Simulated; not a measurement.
# Bi2Sb2, a composed functional: a self-consistent calculation at fixed positions

Program: an electronic-structure code (development build), plane waves with its own PAW datasets. The cell is a known structure type with other elements put in, at an estimated volume. It was generated, and needn't be a real material.

## Input

Lengths are in Å, energies in eV and positions fractional. Keys for the starting density, mixing and convergence are left out.

```yaml
crystal:
  lattice:
    - [2.291922, 3.969721, 0.0]
    - [-2.291922, 3.969721, 0.0]
    - [0.0, 0.0, 6.286735]
  atoms:
    - { symbol: Bi, position: [0.0, 0.0, 0.0] }
    - { symbol: Bi, position: [0.0, 0.0, 0.5] }
    - { symbol: Sb, position: [0.33333, 0.33334, 0.25] }
    - { symbol: Sb, position: [0.66666, 0.66667, 0.75] }
kpoints:
  mp_grid: { grid: [3, 3, 2], shift: [0, 0, 0] }
magnetization:
  spin_polarized: false
scf:
  occupations: { method: gaussian, width: 0.239 }
hamiltonian:
  pseudopotentials: { kind: paw }
  xc: { preset: r2scan0, exx: 0.071 }
basis:
  ecutwfc: 500
```

## Result

The hybrid ran on the mesh above. Its free energy and density were then corrected to a 5×5×3 mesh, by adding the change that an r2SCAN run showed between the two meshes.

- Free energy: -37816.9340 eV per cell, -9454.2335 eV per atom (its zero depends on the PAW datasets)
- Valence electrons: 60
- k-points at the start of the run: 6
- Spin: not polarised

Electrons near each atom are the smooth valence density's integral over a sphere (radii in Å: Bi 1.40, Sb 1.40). The spheres may overlap, only waves up to 11 Å⁻¹ are summed, and the values aren't ionic charges.

| Atom | Electrons |
|---|---|
| Bi 1 | 12.87 |
| Bi 2 | 12.87 |
| Sb 3 | 13.16 |
| Sb 4 | 13.16 |

Long-wave Fourier components of the smooth valence density, as its integral over the cell times exp(-iG·r), in electrons:

| h k l | d, Å | Re | Im |
|---|---|---|---|
| 0 1 0 | 3.970 | 9.29 | 0.00 |
| 1 0 0 | 3.970 | 9.29 | 0.00 |
| 1 1 0 | 3.970 | 9.29 | 0.00 |
| 0 1 1 | 3.357 | -16.8 | 0.00 |
| 0 1 -1 | 3.357 | 16.8 | 0.00 |
| 1 0 1 | 3.357 | -16.8 | 0.00 |
| 1 0 -1 | 3.357 | 16.8 | 0.00 |
| 1 1 1 | 3.357 | 16.8 | 0.00 |
| 1 1 -1 | 3.357 | -16.8 | 0.00 |
| 0 0 2 | 3.143 | -1.84 | 0.00 |
| 0 1 2 | 2.464 | 19.7 | 0.00 |
| 0 1 -2 | 2.464 | 19.7 | 0.00 |
| 1 0 2 | 2.464 | 19.7 | 0.00 |
| 1 0 -2 | 2.464 | 19.7 | 0.00 |

This state isn't known to be the ground state.
